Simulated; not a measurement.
# YCl6LiCs2, CAM-B3LYP: a self-consistent calculation at fixed positions

Program: an electronic-structure code (development build), plane waves with its own PAW datasets. The cell is strained, with displaced atoms. It was generated, and needn't be a real material.

## Input

Lengths are in Å, energies in eV and positions fractional. Keys for the starting density, mixing and convergence are left out.

```yaml
crystal:
  lattice:
    - [0.014252, 5.251433, 5.218097]
    - [5.163441, 0.013741, 5.218608]
    - [5.083802, 5.172304, 0.093381]
  atoms:
    - { symbol: "Y", position: [0.998086, 0.991125, 0.045838] }
    - { symbol: Cl, position: [0.745729, 0.274012, 0.244723] }
    - { symbol: Cl, position: [0.233509, 0.73655, 0.250098] }
    - { symbol: Cl, position: [0.274174, 0.738986, 0.752772] }
    - { symbol: Cl, position: [0.751105, 0.231195, 0.747309] }
    - { symbol: Cl, position: [0.234242, 0.256301, 0.752621] }
    - { symbol: Cl, position: [0.764313, 0.711514, 0.261353] }
    - { symbol: Li, position: [0.477206, 0.49411, 0.512013] }
    - { symbol: Cs, position: [0.2361, 0.282464, 0.212503] }
    - { symbol: Cs, position: [0.742864, 0.754375, 0.765067] }
kpoints:
  mp_grid: { grid: [2, 2, 2], shift: [0, 0, 0] }
magnetization:
  spin_polarized: false
scf:
  occupations: { method: gaussian, width: 0.2183 }
hamiltonian:
  pseudopotentials: { kind: paw }
  xc: cam_b3lyp
basis:
  ecutwfc: 420
```

## Result

The hybrid ran on the mesh above. Its free energy and density were then corrected to a 3×3×3 mesh, by adding the change that a BLYP run showed between the two meshes.

- Free energy: -21991.4138 eV per cell, -2199.1414 eV per atom (its zero depends on the PAW datasets)
- Valence electrons: 74
- k-points at the start of the run: 8
- Spin: not polarised

Electrons near each atom are the smooth valence density's integral over a sphere (radii in Å: Y 1.40, Cl 1.28, Li 1.40, Cs 1.40). The spheres may overlap, only waves up to 11 Å⁻¹ are summed, and the values aren't ionic charges.

| Atom | Electrons |
|---|---|
| Y 1 | 8.90 |
| Cl 2 | 6.31 |
| Cl 3 | 6.37 |
| Cl 4 | 6.27 |
| Cl 5 | 6.25 |
| Cl 6 | 6.29 |
| Cl 7 | 6.27 |
| Li 8 | 2.62 |
| Cs 9 | 6.69 |
| Cs 10 | 6.68 |

Long-wave Fourier components of the smooth valence density, as its integral over the cell times exp(-iG·r), in electrons:

| h k l | d, Å | Re | Im |
|---|---|---|---|
| 1 1 1 | 6.009 | 4.84 | -1.88 |
| 0 1 0 | 5.989 | 2.18 | 0.39 |
| 1 0 0 | 5.986 | 7.15 | -0.07 |
| 0 0 1 | 5.866 | 7.72 | -1.88 |
| 1 0 1 | 5.204 | 9.56 | -5.36 |
| 1 1 0 | 5.170 | 9.53 | 0.85 |
| 0 1 1 | 5.115 | 9.36 | 0.86 |
| 2 1 1 | 3.701 | 7.53 | -4.02 |
| 1 -1 0 | 3.672 | 7.31 | 1.24 |
| 1 2 1 | 3.670 | 7.47 | 0.51 |
| 0 1 -1 | 3.635 | 6.88 | -1.64 |
| 1 1 2 | 3.625 | 6.56 | -2.87 |
| 1 0 -1 | 3.603 | 7.10 | 2.82 |
| 2 0 1 | 3.153 | 1.42 | -2.10 |

This state isn't known to be the ground state.
